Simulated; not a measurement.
# ZnF6Sn, a composed functional: a self-consistent calculation at fixed positions

Program: an electronic-structure code (development build), plane waves with its own PAW datasets. The cell is strained, with displaced atoms. It was generated, and needn't be a real material.

## Input

Lengths are in Å, energies in eV and positions fractional. Keys for the starting density, mixing and convergence are left out.

```yaml
crystal:
  lattice:
    - [5.095526, -0.049605, 0.033926]
    - [-2.590722, 4.534073, -0.014827]
    - [-2.532161, 1.530068, 4.357035]
  atoms:
    - { symbol: Zn, position: [0.470298, 0.495907, 0.496997] }
    - { symbol: F, position: [0.402194, 0.007029, 0.217538] }
    - { symbol: F, position: [0.029332, 0.19345, 0.261501] }
    - { symbol: F, position: [0.807923, 0.582338, 0.252489] }
    - { symbol: F, position: [0.594895, 0.009205, 0.757138] }
    - { symbol: F, position: [0.969471, 0.779523, 0.780872] }
    - { symbol: F, position: [0.164706, 0.445912, 0.705223] }
    - { symbol: Sn, position: [0.031102, 0.97036, 0.032236] }
kpoints:
  mp_grid: { grid: [3, 3, 3], shift: [0, 0, 0] }
magnetization:
  spin_polarized: false
scf:
  occupations: { method: fermi_dirac }
hamiltonian:
  pseudopotentials: { kind: paw }
  xc:
    exchange: pbe
    correlation: pbe
    exx: { coeff: 0.278, omega: 0.164 }
basis:
  ecutwfc: 420
```

## Result

The hybrid ran on the mesh above. Its free energy and density were then corrected to a 4×4×4 mesh, by adding the change that a PBE run showed between the two meshes.

- Free energy: -14194.8292 eV per cell, -1774.3536 eV per atom (its zero depends on the PAW datasets)
- Valence electrons: 68
- k-points at the start of the run: 14
- Spin: not polarised

Electrons near each atom are the smooth valence density's integral over a sphere (radii in Å: Zn 1.40, F 0.96, Sn 1.40). The spheres may overlap, only waves up to 11 Å⁻¹ are summed, and the values aren't ionic charges.

| Atom | Electrons |
|---|---|
| Zn 1 | 10.52 |
| F 2 | 7.01 |
| F 3 | 6.75 |
| F 4 | 6.83 |
| F 5 | 6.74 |
| F 6 | 6.82 |
| F 7 | 6.72 |
| Sn 8 | 14.12 |

Long-wave Fourier components of the smooth valence density, as the integral over the cell of the density times exp(-iG·r), in electrons:

| h k l | d, Å | Re | Im |
|---|---|---|---|
| 0 0 1 | 4.373 | 0.80 | -2.32 |
| 0 1 0 | 4.262 | 4.82 | 2.22 |
| 1 -1 -1 | 4.219 | 7.74 | -3.21 |
| 1 0 0 | 4.187 | 7.90 | -3.23 |
| 0 1 1 | 3.718 | 15.0 | 1.22 |
| 1 -1 0 | 3.715 | 12.6 | -2.99 |
| 1 0 -1 | 3.633 | 15.0 | 2.21 |
| 0 1 -1 | 2.651 | 22.8 | 5.50 |
| 1 0 1 | 2.645 | 14.5 | 0.20 |
| 1 -1 -2 | 2.631 | 16.2 | -0.57 |
| 1 -2 -1 | 2.611 | 3.22 | -2.42 |
| 1 1 0 | 2.567 | -0.56 | 2.00 |
| 2 -1 -1 | 2.547 | 0.47 | -0.01 |
| 1 -1 1 | 2.274 | -8.29 | -10.1 |

This state isn't known to be the ground state.
